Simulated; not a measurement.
# Ti2As2Te2, PBE: a self-consistent calculation at fixed positions

Program: an electronic-structure code (development build), plane waves with its own PAW datasets. The cell is strained, with displaced atoms. It was generated, and needn't be a real material.

## Input

Lengths are in Å, energies in eV and positions fractional. Keys for the starting density, mixing and convergence are left out.

```yaml
crystal:
  lattice:
    - [-0.184599, 5.067062, 0.208409]
    - [3.613514, -0.125654, 0.034956]
    - [1.651874, 2.216718, -6.356713]
  atoms:
    - { symbol: Ti, position: [0.148916, 0.581676, 0.744233] }
    - { symbol: Ti, position: [0.887815, 0.437054, 0.247807] }
    - { symbol: As, position: [0.273551, 0.009796, 0.986472] }
    - { symbol: As, position: [0.758598, 0.023503, 0.989111] }
    - { symbol: Te, position: [0.287153, 0.269631, 0.411053] }
    - { symbol: Te, position: [0.716198, 0.734213, 0.534452] }
kpoints:
  mp_grid: { grid: [4, 5, 3], shift: [0.5, 0.0, 0.0] }
magnetization:
  spin_polarized: false
scf:
  occupations: { method: fermi_dirac }
  lower_state_search: "off"
hamiltonian:
  pseudopotentials: { kind: paw }
  xc: pbe
basis:
  ecutwfc: 420
```

## Result

- Free energy: -28674.1686 eV per cell, -4779.0281 eV per atom (its zero depends on the PAW datasets)
- Energy extrapolated to zero smearing: -28674.1396 eV per cell
- Valence electrons: 86
- k-points at the start of the run: 30
- Spin: not polarised

Electrons near each atom are the smooth valence density's integral over a sphere (radii in Å: Ti 1.40, As 1.40, Te 1.40). The spheres may overlap, only waves up to 11 Å⁻¹ are summed, and the values aren't ionic charges.

| Atom | Electrons |
|---|---|
| Ti 1 | 10.96 |
| Ti 2 | 11.17 |
| As 3 | 14.22 |
| As 4 | 14.18 |
| Te 5 | 14.30 |
| Te 6 | 14.36 |

Long-wave Fourier components of the smooth valence density, as its integral over the cell times exp(-iG·r), in electrons:

| h k l | d, Å | Re | Im |
|---|---|---|---|
| 0 0 1 | 6.461 | 1.30 | -2.34 |
| 1 0 0 | 4.835 | 6.29 | -1.31 |
| 1 0 1 | 4.575 | 8.62 | -1.88 |
| 0 1 0 | 3.495 | 4.83 | -1.42 |
| 0 1 1 | 3.452 | 9.28 | -1.24 |
| 1 0 -1 | 3.416 | -1.20 | -0.28 |
| 0 0 2 | 3.231 | 18.8 | 7.26 |
| 1 0 2 | 3.152 | -1.44 | 4.01 |
| 1 -1 0 | 3.039 | 3.33 | 0.81 |
| 1 1 1 | 2.838 | 4.69 | 4.62 |
| 0 1 -1 | 2.798 | 33.2 | -5.53 |
| 1 -1 -1 | 2.782 | -11.9 | 2.30 |
| 0 1 2 | 2.733 | 41.1 | 4.22 |
| 1 -1 1 | 2.720 | -22.5 | -2.77 |

This state isn't known to be the ground state.
